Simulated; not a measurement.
# Ba3Cd2As4, a composed functional: a self-consistent calculation at fixed positions

Program: an electronic-structure code (development build), plane waves with its own PAW datasets. The cell is disordered. It was generated, and needn't be a real material.

## Input

Lengths are in Å, energies in eV and positions fractional. Keys for the starting density, mixing and convergence are left out.

```yaml
crystal:
  lattice:
    - [7.325106, -0.765581, 0.334673]
    - [-0.516876, 7.339755, 0.884059]
    - [0.738804, -0.461874, 5.594924]
  atoms:
    - { symbol: Ba, position: [0.790183, 0.583703, 0.134108] }
    - { symbol: Ba, position: [0.137142, 0.561824, 0.548007] }
    - { symbol: Ba, position: [0.183149, 0.076466, 0.349825] }
    - { symbol: Cd, position: [0.392293, 0.425168, 0.932454] }
    - { symbol: Cd, position: [0.828132, 0.178595, 0.85197] }
    - { symbol: As, position: [0.742588, 0.99335, 0.312932] }
    - { symbol: As, position: [0.447915, 0.900599, 0.662706] }
    - { symbol: As, position: [0.440208, 0.788548, 0.106529] }
    - { symbol: As, position: [0.58322, 0.255747, 0.542564] }
kpoints:
  mp_grid: { grid: [3, 3, 3], shift: [0.5, 0.0, 0.0] }
magnetization:
  spin_polarized: false
scf:
  occupations: { method: gaussian, width: 0.1063 }
  lower_state_search: "off"
hamiltonian:
  pseudopotentials: { kind: paw }
  xc: { exchange: { pbe: 0.61, b88: 0.39 }, correlation: lda }
basis:
  ecutwfc: 420
```

## Result

- Free energy: -54292.5025 eV per cell, -6032.5003 eV per atom (its zero depends on the PAW datasets)
- Energy extrapolated to zero smearing: -54292.4833 eV per cell
- Valence electrons: 130
- k-points at the start of the run: 14
- Spin: not polarised

Electrons near each atom are the smooth valence density's integral over a sphere (radii in Å: Ba 1.40, Cd 1.40, As 1.40). The spheres may overlap, only waves up to 11 Å⁻¹ are summed, and the values aren't ionic charges.

| Atom | Electrons |
|---|---|
| Ba 1 | 7.41 |
| Ba 2 | 7.43 |
| Ba 3 | 7.42 |
| Cd 4 | 18.78 |
| Cd 5 | 18.73 |
| As 6 | 14.00 |
| As 7 | 13.98 |
| As 8 | 13.99 |
| As 9 | 13.98 |

Long-wave Fourier components of the smooth valence density, as its integral over the cell times exp(-iG·r), in electrons:

| h k l | d, Å | Re | Im |
|---|---|---|---|
| 0 1 0 | 7.294 | 12.3 | -13.5 |
| 1 0 0 | 7.136 | -34.1 | 10.3 |
| 1 -1 0 | 5.615 | -18.4 | 26.3 |
| 0 0 1 | 5.557 | 6.19 | 6.93 |
| 1 0 1 | 4.855 | 0.56 | -7.71 |
| 1 1 0 | 4.706 | 17.2 | 10.3 |
| 0 1 1 | 4.554 | 1.83 | -4.18 |
| 0 1 -1 | 4.297 | -36.5 | 9.99 |
| 1 -1 1 | 4.171 | 15.5 | 4.48 |
| 1 0 -1 | 4.028 | -6.93 | 3.12 |
| 1 1 1 | 3.924 | 9.22 | 3.81 |
| 1 -1 -1 | 3.760 | 18.2 | 31.0 |
| 0 2 0 | 3.647 | 1.10 | 7.31 |
| 2 0 0 | 3.568 | -1.40 | 25.3 |

This state isn't known to be the ground state.
